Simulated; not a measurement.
# PrO2, r2SCAN with spin-orbit coupling: a self-consistent calculation at fixed positions

Program: an electronic-structure code (development build), plane waves with its own PAW datasets. The cell is a known structure type with other elements put in, at an estimated volume. It was generated, and needn't be a real material.

## Input

Lengths are in Å, energies in eV and positions fractional. Keys for the starting density, mixing and convergence are left out.

```yaml
crystal:
  lattice:
    - [0.0, 2.811425, 2.811425]
    - [2.811425, 0.0, 2.811425]
    - [2.811425, 2.811425, 0.0]
  atoms:
    - { symbol: Pr, position: [0.0, 0.0, 0.0], spin: 2, spin_axis: [0.0, 0.70711, 0.70711] }
    - { symbol: O, position: [0.25, 0.25, 0.25] }
    - { symbol: O, position: [0.75, 0.75, 0.75] }
kpoints:
  mp_grid: { grid: [6, 6, 6], shift: [0.0, 0.0, 0.0] }
magnetization:
  noncollinear: true
  spin_orbit: true
scf:
  occupations: { method: fermi_dirac, width: 0.0168 }
hamiltonian:
  pseudopotentials: { kind: paw_fr }
  xc: r2scan
basis:
  ecutwfc: 500
```

## Result

- Free energy: -8075.1985 eV per cell, -2691.7328 eV per atom (its zero depends on the PAW datasets)
- Energy extrapolated to zero smearing: -8075.1976 eV per cell
- Valence electrons: 25
- k-points at the start of the run: 46
- Spin: spinor wavefunctions
- Total spin moment of the cell: about (0.0, 0.7, 0.7) μB

Electrons near each atom are the smooth valence density's integral over a sphere (radii in Å: Pr 1.40, O 0.95). The spheres may overlap, only waves up to 11 Å⁻¹ are summed, and the values aren't ionic charges. The spin moments are the program's own, under a smooth weight round each atom that overlaps its neighbours', so an atom can show some of a neighbour's spin and they needn't add up to the total.

| Atom | Electrons | Spin moment (x, y, z), μB |
|---|---|---|
| Pr 1 | 10.27 | 0.00, 0.86, 0.86 |
| O 2 | 5.64 | 0.00, -0.10, -0.10 |
| O 3 | 5.64 | 0.00, -0.10, -0.10 |

Long-wave Fourier components of the smooth valence density, as its integral over the cell times exp(-iG·r), in electrons:

| h k l | d, Å | Re | Im |
|---|---|---|---|
| 0 0 1 | 3.246 | 6.14 | 0.00 |
| 0 1 0 | 3.246 | 6.14 | 0.00 |
| 1 0 0 | 3.246 | 6.13 | 0.00 |
| 1 1 1 | 3.246 | 6.13 | 0.00 |
| 0 1 1 | 2.811 | -3.71 | 0.00 |
| 1 0 1 | 2.811 | -3.71 | 0.00 |
| 1 1 0 | 2.811 | -3.71 | 0.00 |
| 0 1 -1 | 1.988 | 8.24 | 0.00 |
| 1 0 -1 | 1.988 | 8.26 | 0.00 |
| 1 1 2 | 1.988 | 8.26 | 0.00 |
| 1 2 1 | 1.988 | 8.26 | 0.00 |
| 1 -1 0 | 1.988 | 8.26 | 0.00 |
| 2 1 1 | 1.988 | 8.28 | 0.00 |
| 0 1 2 | 1.695 | 1.18 | 0.00 |

This state isn't known to be the ground state. An open f shell has many self-consistent states, and a run often ends in a higher one.
